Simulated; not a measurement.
# Cs2Ir2Cl6, r2SCAN: a self-consistent calculation at fixed positions

Program: an electronic-structure code (development build), plane waves with its own PAW datasets. The cell is a known structure type with other elements put in, then strained and with its atoms displaced. It was generated, and needn't be a real material.

## Input

Lengths are in Å, energies in eV and positions fractional. Keys for the starting density, mixing and convergence are left out.

```yaml
crystal:
  lattice:
    - [7.415774, -0.154753, -0.234228]
    - [-3.841908, 6.444904, 0.094458]
    - [-0.195493, -0.021835, 6.011637]
  atoms:
    - { symbol: Cs, position: [0.327179, 0.634961, 0.74784] }
    - { symbol: Cs, position: [0.637603, 0.338825, 0.266403] }
    - { symbol: Ir, position: [0.981003, 0.983763, 0.996943] }
    - { symbol: Ir, position: [0.014546, 0.99411, 0.527935] }
    - { symbol: Cl, position: [0.150183, 0.333527, 0.256185] }
    - { symbol: Cl, position: [0.842975, 0.139577, 0.764745] }
    - { symbol: Cl, position: [0.702502, 0.848521, 0.233009] }
    - { symbol: Cl, position: [0.842152, 0.706147, 0.738058] }
    - { symbol: Cl, position: [0.132978, 0.840073, 0.2455] }
    - { symbol: Cl, position: [0.302974, 0.141333, 0.737759] }
kpoints:
  mp_grid: { grid: [3, 3, 3], shift: [0.5, 0.5, 0.0] }
magnetization:
  spin_polarized: false
scf:
  occupations: { method: fermi_dirac, width: 0.0672 }
  lower_state_search: "off"
hamiltonian:
  pseudopotentials: { kind: paw }
  xc: r2scan
total_charge: -1
basis:
  ecutwfc: 500
```

## Result

- Free energy: -41771.6109 eV per cell, -4177.1611 eV per atom (its zero depends on the PAW datasets)
- Energy extrapolated to zero smearing: -41771.5534 eV per cell
- Valence electrons: 95
- k-points at the start of the run: 14
- Spin: not polarised

Electrons near each atom are the smooth valence density's integral over a sphere (radii in Å: Cs 1.40, Ir 1.40, Cl 1.28). The spheres may overlap, only waves up to 11 Å⁻¹ are summed, and the values aren't ionic charges.

| Atom | Electrons |
|---|---|
| Cs 1 | 6.70 |
| Cs 2 | 6.69 |
| Ir 3 | 16.16 |
| Ir 4 | 16.26 |
| Cl 5 | 6.24 |
| Cl 6 | 6.37 |
| Cl 7 | 6.37 |
| Cl 8 | 6.49 |
| Cl 9 | 6.35 |
| Cl 10 | 6.50 |

Long-wave Fourier components of the smooth valence density, as its integral over the cell times exp(-iG·r), in electrons:

| h k l | d, Å | Re | Im |
|---|---|---|---|
| 1 -1 0 | 6.518 | 35.5 | -1.13 |
| 0 1 0 | 6.363 | 31.5 | 2.65 |
| 1 0 0 | 6.282 | 32.6 | 0.30 |
| 0 0 1 | 6.002 | -0.31 | 2.80 |
| 1 -1 -1 | 4.534 | 2.45 | 0.55 |
| 1 0 -1 | 4.474 | -1.28 | 0.99 |
| 0 1 -1 | 4.386 | 2.37 | -2.29 |
| 0 1 1 | 4.346 | -0.10 | 5.40 |
| 1 -1 1 | 4.305 | -2.08 | 6.43 |
| 1 0 1 | 4.217 | 2.10 | 5.71 |
| 1 -2 0 | 3.749 | 23.5 | -6.16 |
| 2 -1 0 | 3.700 | 23.1 | 1.52 |
| 1 1 0 | 3.615 | 22.6 | 5.43 |
| 2 -2 0 | 3.259 | 3.06 | -3.55 |

This state isn't known to be the ground state.
